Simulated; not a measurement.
# FeSnCu2S4, r2SCAN: a self-consistent calculation at fixed positions

Program: an electronic-structure code (development build), plane waves with its own PAW datasets. The cell matches entry 1011151 of the Crystallography Open Database, at 0.991 times its volume per atom.

## Input

Lengths are in Å, energies in eV and positions fractional. Keys for the starting density, mixing and convergence are left out.

```yaml
crystal:
  lattice:
    - [0.0, 5.443608, 0.0]
    - [5.443608, 0.0, 0.0]
    - [2.721804, 2.721804, -5.3464]
  atoms:
    - { symbol: Fe, position: [0.0, 0.0, 0.0] }
    - { symbol: Sn, position: [0.5, 0.5, 0.0] }
    - { symbol: Cu, position: [0.25, 0.75, 0.5] }
    - { symbol: Cu, position: [0.75, 0.25, 0.5] }
    - { symbol: S, position: [0.377, 0.377, 0.736] }
    - { symbol: S, position: [0.623, 0.113, 0.264] }
    - { symbol: S, position: [0.887, 0.887, 0.736] }
    - { symbol: S, position: [0.113, 0.623, 0.264] }
kpoints:
  mp_grid: { grid: [4, 4, 4], shift: [0.0, 0.0, 0.5] }
magnetization:
  spin_polarized: false
scf:
  occupations: { method: cold, width: 0.0301 }
  lower_state_search: "off"
hamiltonian:
  pseudopotentials: { kind: paw }
  xc: r2scan
basis:
  ecutwfc: 500
```

## Result

- Free energy: -27411.6148 eV per cell, -3426.4519 eV per atom (its zero depends on the PAW datasets)
- Energy extrapolated to zero smearing: -27411.6140 eV per cell
- Valence electrons: 92
- k-points at the start of the run: 11
- Spin: not polarised

Electrons near each atom are the smooth valence density's integral over a sphere (radii in Å: Fe 1.40, Sn 1.40, Cu 1.40, S 1.32). The spheres may overlap, only waves up to 11 Å⁻¹ are summed, and the values aren't ionic charges.

| Atom | Electrons |
|---|---|
| Fe 1 | 15.51 |
| Sn 2 | 12.37 |
| Cu 3 | 18.77 |
| Cu 4 | 18.77 |
| S 5 | 5.46 |
| S 6 | 5.46 |
| S 7 | 5.46 |
| S 8 | 5.46 |

Long-wave Fourier components of the smooth valence density, as its integral over the cell times exp(-iG·r), in electrons:

| h k l | d, Å | Re | Im |
|---|---|---|---|
| 0 0 1 | 5.346 | -10.7 | 0.00 |
| 0 1 0 | 4.851 | 3.34 | 0.00 |
| 0 1 1 | 4.851 | 3.34 | 0.00 |
| 1 0 0 | 4.851 | 3.34 | 0.00 |
| 1 0 1 | 4.851 | 3.34 | 0.00 |
| 1 1 1 | 3.849 | -9.56 | 0.00 |
| 1 -1 0 | 3.849 | -9.56 | 0.00 |
| 1 1 0 | 3.124 | 49.7 | 11.2 |
| 1 1 2 | 3.124 | 49.7 | -11.2 |
| 1 -1 1 | 3.124 | 49.7 | 11.2 |
| 1 -1 -1 | 3.124 | 49.7 | -11.2 |
| 0 1 2 | 2.982 | 3.11 | 0.00 |
| 0 1 -1 | 2.982 | 3.11 | 0.00 |
| 1 0 2 | 2.982 | 3.11 | 0.00 |

This state isn't known to be the ground state.
